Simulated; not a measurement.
# Y3Ca3Mg3, a composed functional: a self-consistent calculation at fixed positions

Program: an electronic-structure code (development build), plane waves with its own PAW datasets. The cell is a known structure type with other elements put in, then strained and with its atoms displaced. It was generated, and needn't be a real material.

## Input

Lengths are in Å, energies in eV and positions fractional. Keys for the starting density, mixing and convergence are left out.

```yaml
crystal:
  lattice:
    - [3.794579, 6.574053, -0.002731]
    - [-3.795628, 6.574659, -0.000979]
    - [-0.001065, -0.001303, 4.607389]
  atoms:
    - { symbol: "Y", position: [0.59913, 0.426645, 0.511081] }
    - { symbol: "Y", position: [0.452078, 0.967235, 0.499923] }
    - { symbol: "Y", position: [0.968061, 0.599176, 0.480994] }
    - { symbol: Ca, position: [0.345519, 0.333325, 0.977315] }
    - { symbol: Ca, position: [0.644158, 0.662519, 0.012337] }
    - { symbol: Ca, position: [0.982704, 0.98439, 0.515118] }
    - { symbol: Mg, position: [0.251731, 0.751426, 0.999023] }
    - { symbol: Mg, position: [0.717559, 0.01694, 0.018264] }
    - { symbol: Mg, position: [0.016141, 0.263463, 0.966784] }
kpoints:
  mp_grid: { grid: [3, 3, 4], shift: [0.0, 0.0, 0.0] }
magnetization:
  spin_polarized: false
scf:
  occupations: { method: methfessel_paxton, width: 0.0185 }
  lower_state_search: "off"
hamiltonian:
  pseudopotentials: { kind: paw }
  xc: { exchange: { slater: 0.66, rpbe: 0.34 }, correlation: pbe }
basis:
  ecutwfc: 420
```

## Result

- Free energy: -22290.1438 eV per cell, -2476.6826 eV per atom (its zero depends on the PAW datasets)
- Energy extrapolated to zero smearing: -22290.1436 eV per cell
- Valence electrons: 93
- k-points at the start of the run: 19
- Spin: not polarised

Electrons near each atom are the smooth valence density's integral over a sphere (radii in Å: Y 1.40, Ca 1.40, Mg 1.40). The spheres may overlap, only waves up to 11 Å⁻¹ are summed, and the values aren't ionic charges.

| Atom | Electrons |
|---|---|
| Y 1 | 8.90 |
| Y 2 | 8.89 |
| Y 3 | 8.88 |
| Ca 4 | 8.66 |
| Ca 5 | 8.80 |
| Ca 6 | 8.61 |
| Mg 7 | 9.05 |
| Mg 8 | 9.10 |
| Mg 9 | 8.99 |

Long-wave Fourier components of the smooth valence density, as its integral over the cell times exp(-iG·r), in electrons:

| h k l | d, Å | Re | Im |
|---|---|---|---|
| 1 1 0 | 6.574 | 0.87 | -0.81 |
| 0 1 0 | 6.574 | 1.41 | 2.98 |
| 1 0 0 | 6.573 | -1.78 | 4.00 |
| 0 0 1 | 4.607 | 9.42 | 1.64 |
| 1 2 0 | 3.796 | 4.24 | 8.68 |
| 2 1 0 | 3.795 | 2.71 | -3.85 |
| 1 -1 0 | 3.795 | 1.81 | 4.45 |
| 1 1 -1 | 3.774 | -2.10 | -1.38 |
| 1 0 -1 | 3.774 | -5.25 | -6.16 |
| 0 1 1 | 3.773 | 1.95 | -3.92 |
| 0 1 -1 | 3.773 | -4.70 | -3.15 |
| 1 1 1 | 3.772 | 0.74 | 1.42 |
| 1 0 1 | 3.772 | -1.05 | -4.01 |
| 2 2 0 | 3.287 | 2.71 | 1.39 |

This state isn't known to be the ground state.
